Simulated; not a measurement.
# V2As2Yb, ωPBEh: a self-consistent calculation at fixed positions

Program: an electronic-structure code (development build), plane waves with its own PAW datasets. The cell is a known structure type with other elements put in, at an estimated volume. It was generated, and needn't be a real material.

## Input

Lengths are in Å, energies in eV and positions fractional. Keys for the starting density, mixing and convergence are left out.

```yaml
crystal:
  lattice:
    - [0.0, 4.09827042, 0.0]
    - [4.09827042, 0.0, 0.0]
    - [2.04913471, 2.04913471, -5.27517528]
  atoms:
    - { symbol: V, position: [0.75, 0.25, 0.5], spin: 2.0 }
    - { symbol: V, position: [0.25, 0.75, 0.5], spin: -2.0 }
    - { symbol: As, position: [0.372, 0.372, 0.256] }
    - { symbol: As, position: [0.628, 0.628, 0.744] }
    - { symbol: Yb, position: [0.0, 0.0, 0.0], spin: 1.0 }
kpoints:
  mp_grid: { grid: [5, 5, 4], shift: [0, 0, 0] }
magnetization:
  spin_polarized: true
scf:
  occupations: { method: fermi_dirac }
hamiltonian:
  pseudopotentials: { kind: paw }
  xc: wpbeh
basis:
  ecutwfc: 420
```

## Result

- Free energy: -29326.2826 eV per cell, -5865.2565 eV per atom (its zero depends on the PAW datasets)
- Energy extrapolated to zero smearing: -29326.2406 eV per cell
- Valence electrons: 80
- k-points at the start of the run: 33
- Spin: collinear
- Total spin moment of the cell: about 0.0 μB

Electrons near each atom are the smooth valence density's integral over a sphere (radii in Å: V 1.40, As 1.40, Yb 1.40). The spheres may overlap, only waves up to 11 Å⁻¹ are summed, and the values aren't ionic charges. The spin moments are the program's own, from other spheres that don't overlap.

| Atom | Electrons | Spin moment, μB |
|---|---|---|
| V 1 | 12.47 | 1.73 |
| V 2 | 12.47 | -1.73 |
| As 3 | 14.54 | 0.00 |
| As 4 | 14.54 | 0.00 |
| Yb 5 | 22.14 | 0.00 |

Long-wave Fourier components of the smooth valence density, as its integral over the cell times exp(-iG·r), in electrons:

| h k l | d, Å | Re | Im |
|---|---|---|---|
| 0 0 1 | 5.275 | -2.42 | 0.00 |
| 0 1 0 | 3.820 | 2.66 | 0.00 |
| 0 1 1 | 3.820 | 2.66 | 0.00 |
| 1 0 0 | 3.820 | 2.66 | 0.00 |
| 1 0 1 | 3.820 | 2.66 | 0.00 |
| 1 -1 0 | 2.898 | 19.7 | 0.00 |
| 1 1 1 | 2.898 | 19.7 | 0.00 |
| 0 1 2 | 2.669 | 29.2 | 0.00 |
| 0 1 -1 | 2.669 | 29.2 | 0.00 |
| 1 0 2 | 2.669 | 29.2 | 0.00 |
| 1 0 -1 | 2.669 | 29.2 | 0.00 |
| 0 0 2 | 2.638 | 11.9 | 0.00 |
| 1 1 0 | 2.540 | 28.7 | 0.00 |
| 1 -1 1 | 2.540 | 28.7 | 0.00 |

This state isn't known to be the ground state.
